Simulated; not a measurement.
# LuAs, PBE: a self-consistent calculation at fixed positions

Program: an electronic-structure code (development build), plane waves with its own PAW datasets. The cell is a known structure type with other elements put in, at an estimated volume. It was generated, and needn't be a real material.

## Input

Lengths are in Å, energies in eV and positions fractional. Keys for the starting density, mixing and convergence are left out.

```yaml
crystal:
  lattice:
    - [0.0, 2.811504, 2.811504]
    - [2.811504, 0.0, 2.811504]
    - [2.811504, 2.811504, 0.0]
  atoms:
    - { symbol: Lu, position: [0.0, 0.0, 0.0] }
    - { symbol: As, position: [0.5, 0.5, 0.5] }
kpoints:
  mp_grid: { grid: [6, 6, 6], shift: [0.0, 0.0, 0.0] }
magnetization:
  spin_polarized: false
scf:
  occupations: { method: fermi_dirac }
  lower_state_search: "off"
hamiltonian:
  pseudopotentials: { kind: paw }
  xc: pbe
basis:
  ecutwfc: 420
```

## Result

- Free energy: -19591.4121 eV per cell, -9795.7060 eV per atom (its zero depends on the PAW datasets)
- Energy extrapolated to zero smearing: -19591.4063 eV per cell
- Valence electrons: 40
- k-points at the start of the run: 16
- Spin: not polarised

Electrons near each atom are the smooth valence density's integral over a sphere (radii in Å: Lu 1.40, As 1.40). The spheres may overlap, only waves up to 11 Å⁻¹ are summed, and the values aren't ionic charges.

| Atom | Electrons |
|---|---|
| Lu 1 | 22.91 |
| As 2 | 14.34 |

Long-wave Fourier components of the smooth valence density, as its integral over the cell times exp(-iG·r), in electrons:

| h k l | d, Å | Re | Im |
|---|---|---|---|
| 0 0 1 | 3.246 | 7.27 | 0.00 |
| 0 1 0 | 3.246 | 7.27 | 0.00 |
| 1 0 0 | 3.246 | 7.27 | 0.00 |
| 1 1 1 | 3.246 | 7.27 | 0.00 |
| 0 1 1 | 2.812 | 26.2 | 0.00 |
| 1 0 1 | 2.812 | 26.2 | 0.00 |
| 1 1 0 | 2.812 | 26.2 | 0.00 |
| 0 1 -1 | 1.988 | 19.5 | 0.00 |
| 1 0 -1 | 1.988 | 19.5 | 0.00 |
| 1 1 2 | 1.988 | 19.5 | 0.00 |
| 1 2 1 | 1.988 | 19.5 | 0.00 |
| 1 -1 0 | 1.988 | 19.5 | 0.00 |
| 2 1 1 | 1.988 | 19.5 | 0.00 |
| 0 1 2 | 1.695 | 4.47 | 0.00 |

This state isn't known to be the ground state.
